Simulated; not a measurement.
# RbO8AuSe2, a composed functional: a self-consistent calculation at fixed positions

Program: an electronic-structure code (development build), plane waves with its own PAW datasets. The cell is a known structure type with other elements put in, at an estimated volume, with no exact symmetry. It was generated, and needn't be a real material.

## Input

Lengths are in Å, energies in eV and positions fractional. Keys for the starting density, mixing and convergence are left out.

```yaml
crystal:
  lattice:
    - [-0.00110814, 5.27950485, -0.00900466]
    - [5.41621094, -2.6408962, 0.01365706]
    - [3.29526361, 0.01070502, -6.67965944]
  atoms:
    - { symbol: Rb, position: [0.495086, 0.996159, 0.501151] }
    - { symbol: O, position: [0.680575, 0.349853, 0.075124] }
    - { symbol: O, position: [0.321014, 0.650618, 0.923368] }
    - { symbol: Au, position: [0.001994, 0.998074, 0.000364] }
    - { symbol: O, position: [0.365457, 0.22617, 0.789349] }
    - { symbol: O, position: [0.133674, 0.765697, 0.213886] }
    - { symbol: O, position: [0.630219, 0.76296, 0.210191] }
    - { symbol: O, position: [0.870895, 0.245841, 0.790919] }
    - { symbol: Se, position: [0.700627, 0.398428, 0.835768] }
    - { symbol: Se, position: [0.30099, 0.607081, 0.156146] }
    - { symbol: O, position: [0.851037, 0.705296, 0.673472] }
    - { symbol: O, position: [0.145339, 0.292327, 0.328359] }
kpoints:
  mp_grid: { grid: [4, 4, 3], shift: [0.0, 0.0, 0.0] }
magnetization:
  spin_polarized: false
scf:
  occupations: { method: fermi_dirac }
  lower_state_search: "off"
hamiltonian:
  pseudopotentials: { kind: paw }
  xc: { exchange: pbe, correlation: pbe }
basis:
  ecutwfc: 420
```

## Result

- Free energy: -31882.6699 eV per cell, -2656.8892 eV per atom (its zero depends on the PAW datasets)
- Energy extrapolated to zero smearing: -31882.6691 eV per cell
- Valence electrons: 108
- k-points at the start of the run: 26
- Spin: not polarised

Electrons near each atom are the smooth valence density's integral over a sphere (radii in Å: Rb 1.40, O 0.95, Au 1.40, Se 1.40). The spheres may overlap, only waves up to 11 Å⁻¹ are summed, and the values aren't ionic charges.

| Atom | Electrons |
|---|---|
| Rb 1 | 7.44 |
| O 2 | 5.69 |
| O 3 | 5.73 |
| Au 4 | 18.01 |
| O 5 | 5.72 |
| O 6 | 5.72 |
| O 7 | 5.73 |
| O 8 | 5.79 |
| Se 9 | 18.14 |
| Se 10 | 17.87 |
| O 11 | 5.83 |
| O 12 | 5.75 |

Long-wave Fourier components of the smooth valence density, as its integral over the cell times exp(-iG·r), in electrons:

| h k l | d, Å | Re | Im |
|---|---|---|---|
| 0 0 1 | 6.685 | 35.0 | 0.43 |
| 0 1 1 | 5.160 | 15.1 | -0.15 |
| 0 1 0 | 4.861 | -6.46 | 0.66 |
| 1 -1 0 | 4.643 | 1.18 | -0.78 |
| 1 0 0 | 4.636 | 2.76 | -0.43 |
| 1 0 1 | 4.258 | -13.9 | -0.34 |
| 1 -1 -1 | 4.249 | -15.0 | 0.30 |
| 0 1 2 | 3.591 | 45.7 | 0.60 |
| 1 -1 1 | 3.489 | 28.2 | -0.10 |
| 1 0 -1 | 3.478 | 28.7 | -0.34 |
| 0 0 2 | 3.343 | -8.68 | -0.28 |
| 0 1 -1 | 3.300 | -22.8 | 0.94 |
| 1 0 2 | 3.036 | -0.62 | -0.44 |
| 1 -1 -2 | 3.027 | -0.74 | 0.88 |

This state isn't known to be the ground state.
